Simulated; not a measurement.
# F4Cl4Sn4, PBE: a self-consistent calculation at fixed positions

Program: an electronic-structure code (development build), plane waves with its own PAW datasets. The cell is a slab in vacuum. It was generated, and needn't be a real material.

## Input

Lengths are in Å, energies in eV and positions fractional. Keys for the starting density, mixing and convergence are left out.

```yaml
crystal:
  lattice:
    - [4.30677, 0.0, 0.0]
    - [0.003461, 10.111752, 0.0]
    - [0.0, 0.0, 21.89026581]
  atoms:
    - { symbol: F, position: [0.260041, 0.505099, 0.61169955] }
    - { symbol: F, position: [0.760069, 0.01089, 0.52709442] }
    - { symbol: F, position: [0.245454, 0.995217, 0.47605452] }
    - { symbol: F, position: [0.778787, 0.478755, 0.38830045] }
    - { symbol: Cl, position: [0.288446, 0.86354, 0.60067286] }
    - { symbol: Cl, position: [0.739288, 0.36162, 0.53298843] }
    - { symbol: Cl, position: [0.228282, 0.630391, 0.47214509] }
    - { symbol: Cl, position: [0.77772, 0.155379, 0.39526096] }
    - { symbol: Sn, position: [0.234839, 0.084017, 0.56697827] }
    - { symbol: Sn, position: [0.777793, 0.571923, 0.57945047] }
    - { symbol: Sn, position: [0.257233, 0.415733, 0.41987115] }
    - { symbol: Sn, position: [0.78094, 0.902108, 0.44415043] }
kpoints:
  mp_grid: { grid: [4, 2, 1], shift: [0.5, 0.5, 0.0] }
magnetization:
  spin_polarized: false
scf:
  occupations: { method: fermi_dirac, width: 0.023 }
  lower_state_search: "off"
hamiltonian:
  pseudopotentials: { kind: paw }
  xc: pbe
efield:
  axis: 3
  dipole_correction: true
basis:
  ecutwfc: 420
```

## Result

- Free energy: -31654.8901 eV per cell, -2637.9075 eV per atom (its zero depends on the PAW datasets)
- Energy extrapolated to zero smearing: -31654.8901 eV per cell
- Valence electrons: 112
- k-points at the start of the run: 4
- Spin: not polarised

Electrons near each atom are the smooth valence density's integral over a sphere (radii in Å: F 0.96, Cl 1.28, Sn 1.40). The spheres may overlap, only waves up to 11 Å⁻¹ are summed, and the values aren't ionic charges.

| Atom | Electrons |
|---|---|
| F 1 | 6.65 |
| F 2 | 6.71 |
| F 3 | 6.70 |
| F 4 | 6.65 |
| Cl 5 | 6.25 |
| Cl 6 | 6.25 |
| Cl 7 | 6.23 |
| Cl 8 | 6.14 |
| Sn 9 | 12.07 |
| Sn 10 | 12.01 |
| Sn 11 | 11.94 |
| Sn 12 | 11.94 |

Long-wave Fourier components of the smooth valence density, as the integral over the cell of the density times exp(-iG·r), in electrons:

| h k l | d, Å | Re | Im |
|---|---|---|---|
| 0 0 1 | 21.890 | -98.8 | 1.03 |
| 0 0 2 | 10.945 | 64.4 | -1.82 |
| 0 1 0 | 10.112 | -1.84 | -1.69 |
| 0 1 1 | 9.180 | -6.78 | 2.03 |
| 0 1 -1 | 9.180 | 4.82 | 0.06 |
| 0 1 2 | 7.427 | 15.8 | -1.06 |
| 0 1 -2 | 7.427 | 0.27 | 2.16 |
| 0 0 3 | 7.297 | -22.5 | 2.09 |
| 0 1 3 | 5.917 | -19.9 | -0.67 |
| 0 1 -3 | 5.917 | -11.5 | -3.87 |
| 0 0 4 | 5.473 | -12.5 | -1.64 |
| 0 2 0 | 5.056 | 42.6 | 2.68 |
| 0 2 1 | 4.926 | -28.6 | 0.07 |
| 0 2 -1 | 4.926 | -46.5 | -4.92 |

This state isn't known to be the ground state.
